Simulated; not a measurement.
# Cl12Os3, PBE: a self-consistent calculation at fixed positions

Program: an electronic-structure code (development build), plane waves with its own PAW datasets. The cell is a slab in vacuum. It was generated, and needn't be a real material.

## Input

Lengths are in Å, energies in eV and positions fractional. Keys for the starting density, mixing and convergence are left out.

```yaml
crystal:
  lattice:
    - [5.847184, 0.0, 0.0]
    - [-0.350231, 6.82044, 0.0]
    - [0.0, 0.0, 22.20758277]
  atoms:
    - { symbol: Cl, position: [0.801761, 0.15215, 0.31586602] }
    - { symbol: Cl, position: [0.812295, 0.853281, 0.45381607] }
    - { symbol: Cl, position: [0.804047, 0.565544, 0.59272771] }
    - { symbol: Cl, position: [0.210667, 0.589173, 0.40275065] }
    - { symbol: Cl, position: [0.171499, 0.320047, 0.53811679] }
    - { symbol: Cl, position: [0.173621, 0.009741, 0.68413398] }
    - { symbol: Os, position: [0.986735, 0.856902, 0.35686161] }
    - { symbol: Os, position: [0.961618, 0.570366, 0.5055311] }
    - { symbol: Os, position: [0.969057, 0.278694, 0.62955895] }
    - { symbol: Cl, position: [0.258872, 0.052539, 0.40370028] }
    - { symbol: Cl, position: [0.270229, 0.773804, 0.53874845] }
    - { symbol: Cl, position: [0.291615, 0.47449, 0.67736093] }
    - { symbol: Cl, position: [0.742703, 0.659053, 0.32399214] }
    - { symbol: Cl, position: [0.719078, 0.371655, 0.45637092] }
    - { symbol: Cl, position: [0.695925, 0.068519, 0.60013755] }
kpoints:
  mp_grid: { grid: [3, 3, 1], shift: [0.0, 0.5, 0.0] }
magnetization:
  spin_polarized: false
scf:
  occupations: { method: fermi_dirac }
hamiltonian:
  pseudopotentials: { kind: paw }
  xc: pbe
basis:
  ecutwfc: 420
efield:
  axis: 3
  dipole_correction: true
```

## Result

- Free energy: -47108.3312 eV per cell, -3140.5554 eV per atom (its zero depends on the PAW datasets)
- Energy extrapolated to zero smearing: -47108.0059 eV per cell
- Valence electrons: 132
- k-points at the start of the run: 5
- Spin: not polarised

Electrons near each atom are the smooth valence density's integral over a sphere (radii in Å: Cl 1.28, Os 1.40). The spheres may overlap, only waves up to 11 Å⁻¹ are summed, and the values aren't ionic charges.

| Atom | Electrons |
|---|---|
| Cl 1 | 6.10 |
| Cl 2 | 6.20 |
| Cl 3 | 6.41 |
| Cl 4 | 6.15 |
| Cl 5 | 6.29 |
| Cl 6 | 6.07 |
| Os 7 | 14.89 |
| Os 8 | 15.09 |
| Os 9 | 14.64 |
| Cl 10 | 6.21 |
| Cl 11 | 6.19 |
| Cl 12 | 6.10 |
| Cl 13 | 6.41 |
| Cl 14 | 6.27 |
| Cl 15 | 6.25 |

Long-wave Fourier components of the smooth valence density, as its integral over the cell times exp(-iG·r), in electrons:

| h k l | d, Å | Re | Im |
|---|---|---|---|
| 0 0 1 | 22.208 | -97.5 | -0.86 |
| 0 0 2 | 11.104 | 26.0 | -0.32 |
| 0 0 3 | 7.402 | 22.3 | 3.14 |
| 0 1 0 | 6.820 | -7.67 | 4.00 |
| 0 1 1 | 6.520 | 30.9 | -14.4 |
| 0 1 -1 | 6.520 | -9.22 | 4.55 |
| 1 0 0 | 5.840 | 46.4 | 6.87 |
| 0 1 2 | 5.812 | -42.4 | 19.1 |
| 0 1 -2 | 5.812 | 8.76 | -5.81 |
| 1 0 1 | 5.647 | -23.0 | -6.72 |
| 1 0 -1 | 5.647 | -46.8 | -4.03 |
| 0 0 4 | 5.552 | -21.8 | -5.06 |
| 1 0 2 | 5.168 | 4.83 | 2.21 |
| 1 0 -2 | 5.168 | 15.1 | 1.91 |

This state isn't known to be the ground state.
